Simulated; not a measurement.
# Br2Sc2F8, revPBE with spin-orbit coupling: a self-consistent calculation at fixed positions

Program: an electronic-structure code (development build), plane waves with its own PAW datasets. The cell is a known structure type with other elements put in, then strained and with its atoms displaced. It was generated, and needn't be a real material.

## Input

Lengths are in Å, energies in eV and positions fractional. Keys for the starting density, mixing and convergence are left out.

```yaml
crystal:
  lattice:
    - [-0.010179, 5.937842, 0.137404]
    - [5.823518, -0.010179, -0.01872]
    - [2.923627, 2.839367, -5.044215]
  atoms:
    - { symbol: Br, position: [0.500488, 0.000139, 0.999829] }
    - { symbol: Br, position: [0.001724, 0.504031, 0.998163] }
    - { symbol: Sc, position: [0.748972, 0.753117, 0.499795] }
    - { symbol: Sc, position: [0.253744, 0.249811, 0.497959] }
    - { symbol: F, position: [0.532092, 0.036276, 0.243969] }
    - { symbol: F, position: [0.034851, 0.220649, 0.240883] }
    - { symbol: F, position: [0.221876, 0.71956, 0.243822] }
    - { symbol: F, position: [0.726043, 0.536769, 0.240833] }
    - { symbol: F, position: [0.967945, 0.771391, 0.754141] }
    - { symbol: F, position: [0.462602, 0.967723, 0.755879] }
    - { symbol: F, position: [0.275939, 0.47156, 0.758213] }
    - { symbol: F, position: [0.779525, 0.276401, 0.754485] }
kpoints:
  mp_grid: { grid: [4, 4, 4], shift: [0.5, 0.0, 0.0] }
magnetization:
  noncollinear: true
  spin_orbit: true
scf:
  occupations: { method: fermi_dirac }
hamiltonian:
  pseudopotentials: { kind: paw_fr }
  xc: revpbe
basis:
  ecutwfc: 420
```

## Result

- Free energy: -16321.3951 eV per cell, -1360.1163 eV per atom (its zero depends on the PAW datasets)
- Energy extrapolated to zero smearing: -16321.1903 eV per cell
- Valence electrons: 92
- k-points at the start of the run: 32
- Spin: spinor wavefunctions, with every site's spin moment under 0.01 μB

Electrons near each atom are the smooth valence density's integral over a sphere (radii in Å: Br 1.40, Sc 1.40, F 0.96). The spheres may overlap, only waves up to 11 Å⁻¹ are summed, and the values aren't ionic charges.

| Atom | Electrons |
|---|---|
| Br 1 | 7.69 |
| Br 2 | 7.88 |
| Sc 3 | 9.28 |
| Sc 4 | 9.28 |
| F 5 | 6.79 |
| F 6 | 6.79 |
| F 7 | 6.76 |
| F 8 | 6.76 |
| F 9 | 6.81 |
| F 10 | 6.79 |
| F 11 | 6.77 |
| F 12 | 6.76 |

Long-wave Fourier components of the smooth valence density, as its integral over the cell times exp(-iG·r), in electrons:

| h k l | d, Å | Re | Im |
|---|---|---|---|
| 1 0 0 | 5.237 | 0.05 | -0.35 |
| 0 0 1 | 5.099 | -5.16 | -0.07 |
| 0 1 1 | 5.071 | -0.50 | -0.23 |
| 0 1 0 | 5.043 | -0.20 | 0.30 |
| 1 0 1 | 5.026 | 0.31 | -0.03 |
| 1 -1 0 | 4.163 | -8.36 | -0.24 |
| 1 1 1 | 4.149 | -7.64 | -0.01 |
| 1 -1 -1 | 3.286 | -20.0 | 0.78 |
| 1 1 0 | 3.264 | -20.3 | 0.39 |
| 1 1 2 | 3.174 | -19.9 | -0.04 |
| 1 -1 1 | 3.166 | -19.5 | -0.61 |
| 1 0 -1 | 3.012 | 0.16 | -0.16 |
| 2 0 1 | 2.966 | 1.35 | -0.25 |
| 0 1 2 | 2.944 | 0.41 | -0.15 |

A later search on this cell and these settings reached a state 45 meV per atom lower, so the state above isn't the ground state.
